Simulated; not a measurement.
# GaAu, PBE: a self-consistent calculation at fixed positions

Program: an electronic-structure code (development build), plane waves with its own PAW datasets. The cell is a known structure type with other elements put in, then strained and with its atoms displaced. It was generated, and needn't be a real material.

## Input

Lengths are in Å, energies in eV and positions fractional. Keys for the starting density, mixing and convergence are left out.

```yaml
crystal:
  lattice:
    - [0.103077, 2.681373, 2.730921]
    - [2.75045, 0.074037, 2.759961]
    - [2.781051, 2.741013, 0.043437]
  atoms:
    - { symbol: Ga, position: [0.085019, 0.973315, 0.973097] }
    - { symbol: Au, position: [0.328121, 0.23875, 0.244729] }
kpoints:
  mp_grid: { grid: [6, 6, 6], shift: [0.0, 0.5, 0.5] }
magnetization:
  spin_polarized: false
scf:
  occupations: { method: fermi_dirac }
  lower_state_search: "off"
hamiltonian:
  pseudopotentials: { kind: paw }
  xc: pbe
basis:
  ecutwfc: 420
```

## Result

- Free energy: -16931.4917 eV per cell, -8465.7458 eV per atom (its zero depends on the PAW datasets)
- Energy extrapolated to zero smearing: -16931.4792 eV per cell
- Valence electrons: 32
- k-points at the start of the run: 108
- Spin: not polarised

Electrons near each atom are the smooth valence density's integral over a sphere (radii in Å: Ga 1.40, Au 1.40). The spheres may overlap, only waves up to 11 Å⁻¹ are summed, and the values aren't ionic charges.

| Atom | Electrons |
|---|---|
| Ga 1 | 12.75 |
| Au 2 | 18.18 |

Long-wave Fourier components of the smooth valence density, as its integral over the cell times exp(-iG·r), in electrons:

| h k l | d, Å | Re | Im |
|---|---|---|---|
| 1 1 1 | 3.207 | 13.9 | 9.59 |
| 0 0 1 | 3.140 | 9.52 | -10.6 |
| 0 1 0 | 3.091 | 9.88 | -10.4 |
| 1 0 0 | 3.048 | 2.26 | -15.1 |
| 1 1 0 | 2.723 | -1.69 | 1.29 |
| 0 1 1 | 2.711 | -2.46 | 1.74 |
| 1 0 1 | 2.672 | -1.42 | 1.59 |
| 1 1 2 | 1.952 | 13.1 | -2.52 |
| 1 2 1 | 1.947 | 13.2 | -2.29 |
| 2 1 1 | 1.911 | 9.14 | -9.47 |
| 0 1 -1 | 1.903 | 13.1 | 0.23 |
| 1 0 -1 | 1.896 | 10.6 | -7.50 |
| 1 -1 0 | 1.857 | 10.2 | -7.50 |
| 1 2 2 | 1.669 | 4.49 | -3.85 |

This state isn't known to be the ground state.
